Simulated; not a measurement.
# WSr2O6Fe, r2SCAN: a self-consistent calculation at fixed positions

Program: an electronic-structure code (development build), plane waves with its own PAW datasets. The cell is a known structure type with other elements put in, then strained and with its atoms displaced. It was generated, and needn't be a real material.

## Input

Lengths are in Å, energies in eV and positions fractional. Keys for the starting density, mixing and convergence are left out.

```yaml
crystal:
  lattice:
    - [-0.000746, 3.988064, 3.987795]
    - [3.987135, -0.000269, 3.987319]
    - [3.986827, 3.98728, 3.9e-05]
  atoms:
    - { symbol: W, position: [0.006898, 0.03307, 0.948101] }
    - { symbol: Sr, position: [0.261559, 0.241055, 0.261686] }
    - { symbol: Sr, position: [0.718694, 0.769306, 0.735101] }
    - { symbol: O, position: [0.743987, 0.263645, 0.239088] }
    - { symbol: O, position: [0.23077, 0.781511, 0.260753] }
    - { symbol: O, position: [0.23841, 0.765856, 0.721071] }
    - { symbol: O, position: [0.768978, 0.202284, 0.741585] }
    - { symbol: O, position: [0.215294, 0.296192, 0.720644] }
    - { symbol: O, position: [0.755643, 0.735498, 0.233531] }
    - { symbol: Fe, position: [0.51508, 0.496757, 0.51999] }
kpoints:
  mp_grid: { grid: [4, 4, 4], shift: [0.0, 0.0, 0.0] }
magnetization:
  spin_polarized: false
scf:
  occupations: { method: fermi_dirac }
  lower_state_search: "off"
hamiltonian:
  pseudopotentials: { kind: paw }
  xc: r2scan
basis:
  ecutwfc: 500
```

## Result

- Free energy: -25412.6888 eV per cell, -2541.2689 eV per atom (its zero depends on the PAW datasets)
- Energy extrapolated to zero smearing: -25412.6856 eV per cell
- Valence electrons: 86
- k-points at the start of the run: 36
- Spin: not polarised

Electrons near each atom are the smooth valence density's integral over a sphere (radii in Å: W 1.40, Sr 1.40, O 0.95, Fe 1.40). The spheres may overlap, only waves up to 11 Å⁻¹ are summed, and the values aren't ionic charges.

| Atom | Electrons |
|---|---|
| W 1 | 13.10 |
| Sr 2 | 8.02 |
| Sr 3 | 8.02 |
| O 4 | 5.68 |
| O 5 | 5.64 |
| O 6 | 5.76 |
| O 7 | 5.87 |
| O 8 | 5.77 |
| O 9 | 5.69 |
| Fe 10 | 16.29 |

Long-wave Fourier components of the smooth valence density, as the integral over the cell of the density times exp(-iG·r), in electrons:

| h k l | d, Å | Re | Im |
|---|---|---|---|
| 1 0 0 | 4.605 | -2.38 | 0.89 |
| 0 1 0 | 4.604 | -1.77 | -1.89 |
| 1 1 1 | 4.604 | -4.46 | 3.26 |
| 0 0 1 | 4.604 | -6.71 | 4.49 |
| 1 0 1 | 3.988 | 19.2 | 3.17 |
| 1 1 0 | 3.987 | 19.8 | -3.41 |
| 0 1 1 | 3.987 | 19.4 | 0.55 |
| 1 -1 0 | 2.820 | 17.2 | 1.28 |
| 2 1 1 | 2.820 | 16.8 | -3.28 |
| 1 0 -1 | 2.820 | 16.9 | -0.48 |
| 0 1 -1 | 2.820 | 16.7 | -2.47 |
| 1 2 1 | 2.819 | 16.6 | -2.34 |
| 1 1 2 | 2.819 | 16.3 | -0.26 |
| 2 0 1 | 2.405 | -0.48 | 5.56 |

This state isn't known to be the ground state. Spin polarisation was switched off, and a magnetic state may lie much lower.
